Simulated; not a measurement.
# Ga6Ge10, a composed functional: a self-consistent calculation at fixed positions

Program: an electronic-structure code (development build), plane waves with its own PAW datasets. The cell is a known structure type with other elements put in, then strained and with its atoms displaced. It was generated, and needn't be a real material.

## Input

Lengths are in Å, energies in eV and positions fractional. Keys for the starting density, mixing and convergence are left out.

```yaml
crystal:
  lattice:
    - [6.338668, 0.006261, -0.0533]
    - [-3.163912, 5.553198, 0.054309]
    - [-0.065364, 0.039167, 7.954992]
  atoms:
    - { symbol: Ga, position: [0.316823, 0.98933, 0.988263] }
    - { symbol: Ga, position: [0.677774, 0.658561, 0.490181] }
    - { symbol: Ga, position: [0.992009, 0.314368, 0.99328] }
    - { symbol: Ga, position: [0.330544, 0.986694, 0.507933] }
    - { symbol: Ga, position: [0.663638, 0.661096, 0.989942] }
    - { symbol: Ga, position: [0.023221, 0.352055, 0.532575] }
    - { symbol: Ge, position: [0.345015, 0.298193, 0.246566] }
    - { symbol: Ge, position: [0.956345, 0.597328, 0.27958] }
    - { symbol: Ge, position: [0.671573, 0.058966, 0.240133] }
    - { symbol: Ge, position: [0.327361, 0.370995, 0.74573] }
    - { symbol: Ge, position: [0.654934, 0.950215, 0.745339] }
    - { symbol: Ge, position: [0.056571, 0.667729, 0.743932] }
    - { symbol: Ge, position: [0.312103, 0.646602, 0.228205] }
    - { symbol: Ge, position: [0.654059, 0.324255, 0.727049] }
    - { symbol: Ge, position: [0.9739, 0.964357, 0.27916] }
    - { symbol: Ge, position: [0.039244, 0.048429, 0.761007] }
kpoints:
  mp_grid: { grid: [3, 3, 3], shift: [0.5, 0.0, 0.0] }
magnetization:
  spin_polarized: false
scf:
  occupations: { method: cold, width: 0.0426 }
  lower_state_search: "off"
hamiltonian:
  pseudopotentials: { kind: paw }
  xc: { exchange: r2scan, correlation: pbe }
basis:
  ecutwfc: 500
```

## Result

- Free energy: -65749.0027 eV per cell, -4109.3127 eV per atom (its zero depends on the PAW datasets)
- Energy extrapolated to zero smearing: -65749.0026 eV per cell
- Valence electrons: 218
- k-points at the start of the run: 14
- Spin: not polarised

Electrons near each atom are the smooth valence density's integral over a sphere (radii in Å: Ga 1.40, Ge 1.40). The spheres may overlap, only waves up to 11 Å⁻¹ are summed, and the values aren't ionic charges.

| Atom | Electrons |
|---|---|
| Ga 1 | 11.89 |
| Ga 2 | 11.96 |
| Ga 3 | 11.93 |
| Ga 4 | 11.91 |
| Ga 5 | 11.84 |
| Ga 6 | 12.12 |
| Ge 7 | 13.14 |
| Ge 8 | 13.36 |
| Ge 9 | 13.04 |
| Ge 10 | 13.73 |
| Ge 11 | 13.23 |
| Ge 12 | 13.13 |
| Ge 13 | 13.39 |
| Ge 14 | 13.33 |
| Ge 15 | 13.45 |
| Ge 16 | 13.92 |

Long-wave Fourier components of the smooth valence density, as its integral over the cell times exp(-iG·r), in electrons:

| h k l | d, Å | Re | Im |
|---|---|---|---|
| 0 0 1 | 7.954 | -3.92 | 4.91 |
| 0 1 0 | 5.556 | 4.78 | -4.37 |
| 1 0 0 | 5.510 | 11.9 | -4.69 |
| 1 -1 0 | 5.500 | 6.61 | 1.10 |
| 0 1 1 | 4.576 | 16.7 | -0.61 |
| 1 -1 -1 | 4.566 | -4.62 | 3.37 |
| 1 0 -1 | 4.550 | 2.17 | -1.95 |
| 0 1 -1 | 4.534 | -10.3 | -2.35 |
| 1 0 1 | 4.510 | -8.71 | -2.45 |
| 1 -1 1 | 4.484 | 6.98 | 8.43 |
| 0 0 2 | 3.977 | -47.5 | -0.73 |
| 1 -1 -2 | 3.253 | -11.3 | -13.3 |
| 0 1 2 | 3.249 | -12.7 | 11.8 |
| 1 0 -2 | 3.240 | -3.75 | -5.74 |

This state isn't known to be the ground state.
